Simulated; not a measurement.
# Tl6La6O18, r2SCAN: a self-consistent calculation at fixed positions

Program: an electronic-structure code (development build), plane waves with its own PAW datasets. The cell is a slab in vacuum. It was generated, and needn't be a real material.

## Input

Lengths are in Å, energies in eV and positions fractional. Keys for the starting density, mixing and convergence are left out.

```yaml
crystal:
  lattice:
    - [4.127833, 0.0, 0.0]
    - [0.074524, 4.158487, 0.0]
    - [0.0, 0.0, 34.270824]
  atoms:
    - { symbol: Tl, position: [0.015345, 0.968132, 0.085213] }
    - { symbol: Tl, position: [0.010737, 0.006272, 0.214262] }
    - { symbol: Tl, position: [0.066628, 0.027893, 0.340924] }
    - { symbol: Tl, position: [0.087259, 0.014231, 0.469164] }
    - { symbol: Tl, position: [0.082721, 0.036277, 0.587504] }
    - { symbol: Tl, position: [0.091115, 0.037172, 0.710306] }
    - { symbol: La, position: [0.503267, 0.448909, 0.035669] }
    - { symbol: La, position: [0.508367, 0.484067, 0.153064] }
    - { symbol: La, position: [0.517623, 0.493772, 0.280771] }
    - { symbol: La, position: [0.549764, 0.517169, 0.402731] }
    - { symbol: La, position: [0.605001, 0.492156, 0.524921] }
    - { symbol: La, position: [0.616679, 0.536553, 0.65399] }
    - { symbol: O, position: [0.005162, 0.029622, 0.031606] }
    - { symbol: O, position: [0.025162, 0.998304, 0.160058] }
    - { symbol: O, position: [0.079798, 0.010884, 0.285049] }
    - { symbol: O, position: [0.050253, 0.022535, 0.405104] }
    - { symbol: O, position: [0.060438, 0.038944, 0.525648] }
    - { symbol: O, position: [0.06617, 0.041934, 0.6457] }
    - { symbol: O, position: [0.508422, 0.012706, 0.08903] }
    - { symbol: O, position: [0.518008, 0.080143, 0.213307] }
    - { symbol: O, position: [0.547451, 0.005945, 0.340781] }
    - { symbol: O, position: [0.536582, 0.037379, 0.461641] }
    - { symbol: O, position: [0.597833, 0.031839, 0.592934] }
    - { symbol: O, position: [0.601358, 0.025458, 0.715089] }
    - { symbol: O, position: [0.015062, 0.501192, 0.088747] }
    - { symbol: O, position: [0.025533, 0.518723, 0.214336] }
    - { symbol: O, position: [0.080876, 0.530583, 0.337226] }
    - { symbol: O, position: [0.06763, 0.529402, 0.462863] }
    - { symbol: O, position: [0.070169, 0.537493, 0.58457] }
    - { symbol: O, position: [0.10617, 0.53331, 0.711182] }
kpoints:
  mp_grid: { grid: [4, 4, 1], shift: [0.0, 0.5, 0.0] }
magnetization:
  spin_polarized: false
scf:
  occupations: { method: cold, width: 0.0404 }
  lower_state_search: "off"
hamiltonian:
  pseudopotentials: { kind: paw }
  xc: r2scan
basis:
  ecutwfc: 500
```

## Result

- Free energy: -116571.8276 eV per cell, -3885.7276 eV per atom (its zero depends on the PAW datasets)
- Energy extrapolated to zero smearing: -116571.8270 eV per cell
- Valence electrons: 252
- k-points at the start of the run: 8
- Spin: not polarised

Electrons near each atom are the smooth valence density's integral over a sphere (radii in Å: Tl 1.40, La 1.40, O 0.95). The spheres may overlap, only waves up to 11 Å⁻¹ are summed, and the values aren't ionic charges.

| Atom | Electrons |
|---|---|
| Tl 1 | 12.22 |
| Tl 2 | 12.10 |
| Tl 3 | 12.11 |
| Tl 4 | 12.19 |
| Tl 5 | 12.00 |
| Tl 6 | 11.63 |
| La 7 | 8.05 |
| La 8 | 7.94 |
| La 9 | 7.94 |
| La 10 | 7.91 |
| La 11 | 7.95 |
| La 12 | 7.94 |
| O 13 | 5.74 |
| O 14 | 5.75 |
| O 15 | 5.73 |
| O 16 | 5.65 |
| O 17 | 5.78 |
| O 18 | 5.73 |
| O 19 | 5.75 |
| O 20 | 5.72 |
| O 21 | 5.74 |
| O 22 | 5.78 |
| O 23 | 5.72 |
| O 24 | 5.66 |
| O 25 | 5.76 |
| O 26 | 5.71 |
| O 27 | 5.74 |
| O 28 | 5.73 |
| O 29 | 5.71 |
| O 30 | 5.65 |

Long-wave Fourier components of the smooth valence density, as its integral over the cell times exp(-iG·r), in electrons:

| h k l | d, Å | Re | Im |
|---|---|---|---|
| 0 0 1 | 34.271 | -55.8 | -53.6 |
| 0 0 2 | 17.135 | -0.06 | -54.5 |
| 0 0 3 | 11.424 | 17.2 | -20.3 |
| 0 0 4 | 8.568 | -1.13 | -2.34 |
| 0 0 5 | 6.854 | -16.9 | -12.3 |
| 0 0 6 | 5.712 | -5.18 | -25.2 |
| 0 0 7 | 4.896 | -5.00 | -25.2 |
| 0 0 8 | 4.284 | -24.5 | 46.7 |
| 0 1 0 | 4.159 | 48.5 | -12.3 |
| 0 1 1 | 4.128 | -14.1 | -4.84 |
| 0 1 -1 | 4.128 | -11.8 | 10.5 |
| 1 0 0 | 4.127 | 45.9 | -19.5 |
| 1 0 1 | 4.098 | -16.0 | 1.29 |
| 1 0 -1 | 4.098 | -7.92 | 16.0 |

This state isn't known to be the ground state.
